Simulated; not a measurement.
# I4Cu2Hg, a composed functional: a self-consistent calculation at fixed positions

Program: an electronic-structure code (development build), plane waves with its own PAW datasets. The cell is strained, with displaced atoms. It was generated, and needn't be a real material.

## Input

Lengths are in Å, energies in eV and positions fractional. Keys for the starting density, mixing and convergence are left out.

```yaml
crystal:
  lattice:
    - [0.022885, 6.09715, 0.062965]
    - [5.979168, 0.022885, -0.010381]
    - [3.011457, 2.996748, -6.088658]
  atoms:
    - { symbol: I, position: [0.391212, 0.387094, 0.74484] }
    - { symbol: I, position: [0.580774, 0.137646, 0.270599] }
    - { symbol: I, position: [0.838812, 0.835737, 0.762843] }
    - { symbol: I, position: [0.100901, 0.613998, 0.288448] }
    - { symbol: Cu, position: [0.780856, 0.303697, 0.46617] }
    - { symbol: Cu, position: [0.261193, 0.770106, 0.506847] }
    - { symbol: Hg, position: [0.976236, 0.009404, 0.051926] }
kpoints:
  mp_grid: { grid: [2, 2, 2], shift: [0, 0, 0] }
magnetization:
  spin_polarized: false
scf:
  occupations: { method: fermi_dirac, width: 0.044 }
hamiltonian:
  pseudopotentials: { kind: paw }
  xc:
    exchange: pbe
    correlation: pbe
    exx: { coeff: 0.222, omega: 0.215 }
basis:
  ecutwfc: 420
```

## Result

The hybrid ran on the mesh above. Its free energy and density were then corrected to a 3×4×3 mesh, by adding the change that a PBE run showed between the two meshes.

- Free energy: -57134.5996 eV per cell, -8162.0857 eV per atom (its zero depends on the PAW datasets)
- Valence electrons: 126
- k-points at the start of the run: 8
- Spin: not polarised

Electrons near each atom are the smooth valence density's integral over a sphere (radii in Å: I 1.40, Cu 1.40, Hg 1.40). The spheres may overlap, only waves up to 11 Å⁻¹ are summed, and the values aren't ionic charges.

| Atom | Electrons |
|---|---|
| I 1 | 15.16 |
| I 2 | 15.21 |
| I 3 | 15.10 |
| I 4 | 15.31 |
| Cu 5 | 18.66 |
| Cu 6 | 18.57 |
| Hg 7 | 18.61 |

Long-wave Fourier components of the smooth valence density, as the integral over the cell of the density times exp(-iG·r), in electrons:

| h k l | d, Å | Re | Im |
|---|---|---|---|
| 0 0 1 | 6.114 | -23.0 | -7.95 |
| 1 0 0 | 5.501 | 14.5 | 3.86 |
| 1 0 1 | 5.411 | 14.4 | -3.00 |
| 0 1 1 | 5.379 | 12.6 | -8.01 |
| 0 1 0 | 5.364 | 8.35 | 1.36 |
| 1 1 1 | 4.285 | -15.5 | 3.03 |
| 1 -1 0 | 4.252 | -16.6 | -6.17 |
| 1 1 0 | 3.529 | 34.7 | 34.2 |
| 1 -1 -1 | 3.519 | 52.1 | -36.2 |
| 1 1 2 | 3.489 | 40.7 | -57.8 |
| 1 -1 1 | 3.464 | 44.1 | 48.8 |
| 1 0 -1 | 3.421 | 9.73 | 11.2 |
| 0 1 2 | 3.373 | 14.8 | -10.2 |
| 0 1 -1 | 3.362 | 25.1 | 3.42 |

This state isn't known to be the ground state.
